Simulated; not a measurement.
# SrFeO2, r2SCAN: a self-consistent calculation at fixed positions

Program: an electronic-structure code (development build), plane waves with its own PAW datasets. The cell is strained, with displaced atoms. It was generated, and needn't be a real material.

## Input

Lengths are in Å, energies in eV and positions fractional. Keys for the starting density, mixing and convergence are left out.

```yaml
crystal:
  lattice:
    - [3.946246, 0.009574, 0.004911]
    - [0.009574, 3.949145, 0.010347]
    - [0.004276, 0.009008, 3.425656]
  atoms:
    - { symbol: Sr, position: [0.491366, 0.505505, 0.525151] }
    - { symbol: Fe, position: [0.024133, 0.997909, 0.970219] }
    - { symbol: O, position: [0.522243, 0.919313, 0.966956] }
    - { symbol: O, position: [0.966873, 0.465583, 0.068511] }
kpoints:
  mp_grid: { grid: [5, 5, 5], shift: [0.5, 0.5, 0.0] }
magnetization:
  spin_polarized: true
scf:
  occupations: { method: methfessel_paxton, width: 0.0101 }
hamiltonian:
  pseudopotentials: { kind: paw }
  xc: r2scan
basis:
  ecutwfc: 500
```

## Result

- Free energy: -9181.1118 eV per cell, -2295.2779 eV per atom (its zero depends on the PAW datasets)
- Energy extrapolated to zero smearing: -9181.1118 eV per cell
- Valence electrons: 38
- k-points at the start of the run: 63
- Spin: collinear
- Total spin moment of the cell: about 4.0 μB

Electrons near each atom are the smooth valence density's integral over a sphere (radii in Å: Sr 1.40, Fe 1.40, O 0.95). The spheres may overlap, only waves up to 11 Å⁻¹ are summed, and the values aren't ionic charges. The spin moments are the program's own, from other spheres that don't overlap.

| Atom | Electrons | Spin moment, μB |
|---|---|---|
| Sr 1 | 8.24 | 0.00 |
| Fe 2 | 15.75 | 3.28 |
| O 3 | 5.76 | 0.17 |
| O 4 | 5.74 | 0.20 |

Long-wave Fourier components of the smooth valence density, as the integral over the cell of the density times exp(-iG·r), in electrons:

| h k l | d, Å | Re | Im |
|---|---|---|---|
| 0 1 0 | 3.949 | 6.11 | 1.77 |
| 1 0 0 | 3.946 | 6.45 | -0.47 |
| 0 0 1 | 3.426 | 15.7 | 2.03 |
| 1 1 0 | 2.798 | 7.06 | -4.81 |
| 1 -1 0 | 2.785 | 7.17 | 1.26 |
| 0 1 1 | 2.594 | 13.0 | 4.88 |
| 1 0 1 | 2.590 | 14.0 | -1.22 |
| 1 0 -1 | 2.584 | 12.8 | 1.21 |
| 0 1 -1 | 2.581 | 14.5 | -2.57 |
| 1 1 1 | 2.173 | 0.03 | -1.04 |
| 1 -1 -1 | 2.163 | 0.47 | -2.61 |
| 1 1 -1 | 2.161 | 0.23 | -6.48 |
| 1 -1 1 | 2.159 | 0.10 | 3.26 |
| 0 2 0 | 1.974 | 15.0 | 3.88 |

This state isn't known to be the ground state.
